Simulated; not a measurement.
# Rh4Se8, PBE: a self-consistent calculation at fixed positions

Program: an electronic-structure code (development build), plane waves with its own PAW datasets. The cell matches entry 1538722 of the Crystallography Open Database, at 0.980 times its volume per atom.

## Input

Lengths are in Å, energies in eV and positions fractional. Keys for the starting density, mixing and convergence are left out.

```yaml
crystal:
  lattice:
    - [5.941721, 0.0, 0.0]
    - [0.0, 5.941721, 0.0]
    - [0.0, 0.0, 5.941721]
  atoms:
    - { symbol: Rh, position: [0.0, 0.0, 0.0] }
    - { symbol: Rh, position: [0.5, 0.0, 0.5] }
    - { symbol: Rh, position: [0.5, 0.5, 0.0] }
    - { symbol: Rh, position: [0.0, 0.5, 0.5] }
    - { symbol: Se, position: [0.3827, 0.3827, 0.3827] }
    - { symbol: Se, position: [0.1173, 0.6173, 0.8827] }
    - { symbol: Se, position: [0.8827, 0.1173, 0.6173] }
    - { symbol: Se, position: [0.6173, 0.8827, 0.1173] }
    - { symbol: Se, position: [0.6173, 0.6173, 0.6173] }
    - { symbol: Se, position: [0.8827, 0.3827, 0.1173] }
    - { symbol: Se, position: [0.1173, 0.8827, 0.3827] }
    - { symbol: Se, position: [0.3827, 0.1173, 0.8827] }
kpoints:
  mp_grid: { grid: [3, 3, 3], shift: [0.5, 0.5, 0.5] }
magnetization:
  spin_polarized: false
scf:
  occupations: { method: fermi_dirac }
  lower_state_search: "off"
hamiltonian:
  pseudopotentials: { kind: paw }
  xc: pbe
basis:
  ecutwfc: 420
```

## Result

- Free energy: -69368.4526 eV per cell, -5780.7044 eV per atom (its zero depends on the PAW datasets)
- Energy extrapolated to zero smearing: -69368.3061 eV per cell
- Valence electrons: 196
- k-points at the start of the run: 4
- Spin: not polarised

Electrons near each atom are the smooth valence density's integral over a sphere (radii in Å: Rh 1.40, Se 1.40). The spheres may overlap, only waves up to 11 Å⁻¹ are summed, and the values aren't ionic charges.

| Atom | Electrons |
|---|---|
| Rh 1 | 16.57 |
| Rh 2 | 16.57 |
| Rh 3 | 16.57 |
| Rh 4 | 16.57 |
| Se 5 | 15.19 |
| Se 6 | 15.19 |
| Se 7 | 15.19 |
| Se 8 | 15.19 |
| Se 9 | 15.19 |
| Se 10 | 15.19 |
| Se 11 | 15.19 |
| Se 12 | 15.19 |

Long-wave Fourier components of the smooth valence density, as its integral over the cell times exp(-iG·r), in electrons:

| h k l | d, Å | Re | Im |
|---|---|---|---|
| 1 1 1 | 3.430 | 9.43 | 0.00 |
| 1 1 -1 | 3.430 | 9.43 | 0.00 |
| 1 -1 1 | 3.430 | 9.43 | 0.00 |
| 1 -1 -1 | 3.430 | 9.43 | 0.00 |
| 0 0 2 | 2.971 | 50.8 | 0.00 |
| 0 2 0 | 2.971 | 50.8 | 0.00 |
| 2 0 0 | 2.971 | 50.8 | 0.00 |
| 0 2 1 | 2.657 | 53.3 | 0.00 |
| 0 2 -1 | 2.657 | -53.3 | 0.00 |
| 1 0 2 | 2.657 | 53.3 | 0.00 |
| 1 0 -2 | 2.657 | -53.3 | 0.00 |
| 2 1 0 | 2.657 | 53.3 | 0.00 |
| 2 -1 0 | 2.657 | -53.3 | 0.00 |
| 1 2 1 | 2.426 | -36.8 | 0.00 |

This state isn't known to be the ground state.
